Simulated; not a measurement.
# Ag2Te4Ga2, r2SCAN: a self-consistent calculation at fixed positions

Program: an electronic-structure code (development build), plane waves with its own PAW datasets. The cell matches entry 1509354 of the Crystallography Open Database, at 0.973 times its volume per atom.

## Input

Lengths are in Å, energies in eV and positions fractional. Keys for the starting density, mixing and convergence are left out.

```yaml
crystal:
  lattice:
    - [0.0, 6.229896, 0.0]
    - [6.229896, 0.0, 0.0]
    - [3.114948, 3.114948, -5.914835]
  atoms:
    - { symbol: Ag, position: [0.0, 0.0, 0.0] }
    - { symbol: Ag, position: [0.75, 0.25, 0.5] }
    - { symbol: Te, position: [0.375, 0.385, 0.75] }
    - { symbol: Te, position: [0.615, 0.125, 0.25] }
    - { symbol: Te, position: [0.875, 0.865, 0.75] }
    - { symbol: Te, position: [0.135, 0.625, 0.25] }
    - { symbol: Ga, position: [0.5, 0.5, 0.0] }
    - { symbol: Ga, position: [0.25, 0.75, 0.5] }
kpoints:
  mp_grid: { grid: [3, 3, 3], shift: [0.0, 0.0, 0.5] }
magnetization:
  spin_polarized: false
scf:
  occupations: { method: fermi_dirac }
  lower_state_search: "off"
hamiltonian:
  pseudopotentials: { kind: paw }
  xc: r2scan
basis:
  ecutwfc: 500
```

## Result

- Free energy: -50770.2274 eV per cell, -6346.2784 eV per atom (its zero depends on the PAW datasets)
- Energy extrapolated to zero smearing: -50770.2274 eV per cell
- Valence electrons: 128
- k-points at the start of the run: 6
- Spin: not polarised

Electrons near each atom are the smooth valence density's integral over a sphere (radii in Å: Ag 1.40, Te 1.40, Ga 1.40). The spheres may overlap, only waves up to 11 Å⁻¹ are summed, and the values aren't ionic charges.

| Atom | Electrons |
|---|---|
| Ag 1 | 18.20 |
| Ag 2 | 18.20 |
| Te 3 | 14.23 |
| Te 4 | 14.23 |
| Te 5 | 14.23 |
| Te 6 | 14.23 |
| Ga 7 | 12.06 |
| Ga 8 | 12.06 |

Long-wave Fourier components of the smooth valence density, as its integral over the cell times exp(-iG·r), in electrons:

| h k l | d, Å | Re | Im |
|---|---|---|---|
| 0 1 0 | 5.512 | 4.12 | -4.12 |
| 1 0 0 | 5.512 | 4.12 | 4.12 |
| 0 1 1 | 5.512 | 4.12 | 4.12 |
| 1 0 1 | 5.512 | 4.12 | -4.12 |
| 1 1 0 | 3.533 | 47.6 | 42.6 |
| 1 1 2 | 3.533 | 47.6 | -42.6 |
| 1 -1 1 | 3.533 | 47.6 | 42.6 |
| 1 -1 -1 | 3.533 | 47.6 | -42.6 |
| 0 1 2 | 3.332 | 5.00 | -5.00 |
| 0 1 -1 | 3.332 | 5.00 | 5.00 |
| 1 0 2 | 3.332 | 5.00 | 5.00 |
| 1 0 -1 | 3.332 | 5.00 | -5.00 |
| 0 2 1 | 3.115 | 5.77 | 0.00 |
| 2 0 1 | 3.115 | 5.77 | 0.00 |

This state isn't known to be the ground state.
